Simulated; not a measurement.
# NaBiCs2Cl6, a composed functional: a self-consistent calculation at fixed positions

Program: an electronic-structure code (development build), plane waves with its own PAW datasets. The cell matches entry 4002957 of the Crystallography Open Database, at 1.047 times its volume per atom.

## Input

Lengths are in Å, energies in eV and positions fractional. Keys for the starting density, mixing and convergence are left out.

```yaml
crystal:
  lattice:
    - [0.0, 5.504779, 5.504779]
    - [5.504779, 0.0, 5.504779]
    - [5.504779, 5.504779, 0.0]
  atoms:
    - { symbol: Na, position: [0.0, 0.0, 0.0] }
    - { symbol: Bi, position: [0.5, 0.5, 0.5] }
    - { symbol: Cs, position: [0.25, 0.25, 0.25] }
    - { symbol: Cs, position: [0.75, 0.75, 0.75] }
    - { symbol: Cl, position: [0.7477, 0.2523, 0.2523] }
    - { symbol: Cl, position: [0.2523, 0.7477, 0.2523] }
    - { symbol: Cl, position: [0.2523, 0.7477, 0.7477] }
    - { symbol: Cl, position: [0.7477, 0.2523, 0.7477] }
    - { symbol: Cl, position: [0.2523, 0.2523, 0.7477] }
    - { symbol: Cl, position: [0.7477, 0.7477, 0.2523] }
kpoints:
  mp_grid: { grid: [3, 3, 3], shift: [0.0, 0.0, 0.0] }
magnetization:
  spin_polarized: false
scf:
  occupations: { method: fermi_dirac }
  lower_state_search: "off"
hamiltonian:
  pseudopotentials: { kind: paw }
  xc: { exchange: r2scan, correlation: pbe }
basis:
  ecutwfc: 500
```

## Result

- Free energy: -31789.4672 eV per cell, -3178.9467 eV per atom (its zero depends on the PAW datasets)
- Energy extrapolated to zero smearing: -31789.4672 eV per cell
- Valence electrons: 84
- k-points at the start of the run: 4
- Spin: not polarised

Electrons near each atom are the smooth valence density's integral over a sphere (radii in Å: Na 1.40, Bi 1.40, Cs 1.40, Cl 1.28). The spheres may overlap, only waves up to 11 Å⁻¹ are summed, and the values aren't ionic charges.

| Atom | Electrons |
|---|---|
| Na 1 | 8.24 |
| Bi 2 | 12.47 |
| Cs 3 | 6.68 |
| Cs 4 | 6.68 |
| Cl 5 | 6.24 |
| Cl 6 | 6.24 |
| Cl 7 | 6.24 |
| Cl 8 | 6.24 |
| Cl 9 | 6.24 |
| Cl 10 | 6.24 |

Long-wave Fourier components of the smooth valence density, as its integral over the cell times exp(-iG·r), in electrons:

| h k l | d, Å | Re | Im |
|---|---|---|---|
| 0 0 1 | 6.356 | -4.82 | 0.00 |
| 0 1 0 | 6.356 | -4.82 | 0.00 |
| 1 0 0 | 6.356 | -4.82 | 0.00 |
| 1 1 1 | 6.356 | -4.82 | 0.00 |
| 0 1 1 | 5.505 | 18.9 | 0.00 |
| 1 0 1 | 5.505 | 18.9 | 0.00 |
| 1 1 0 | 5.505 | 18.9 | 0.00 |
| 0 1 -1 | 3.893 | 16.4 | 0.00 |
| 1 0 -1 | 3.893 | 16.4 | 0.00 |
| 1 1 2 | 3.893 | 16.4 | 0.00 |
| 1 2 1 | 3.893 | 16.4 | 0.00 |
| 1 -1 0 | 3.893 | 16.4 | 0.00 |
| 2 1 1 | 3.893 | 16.4 | 0.00 |
| 0 1 2 | 3.320 | -1.56 | 0.00 |

This state isn't known to be the ground state.
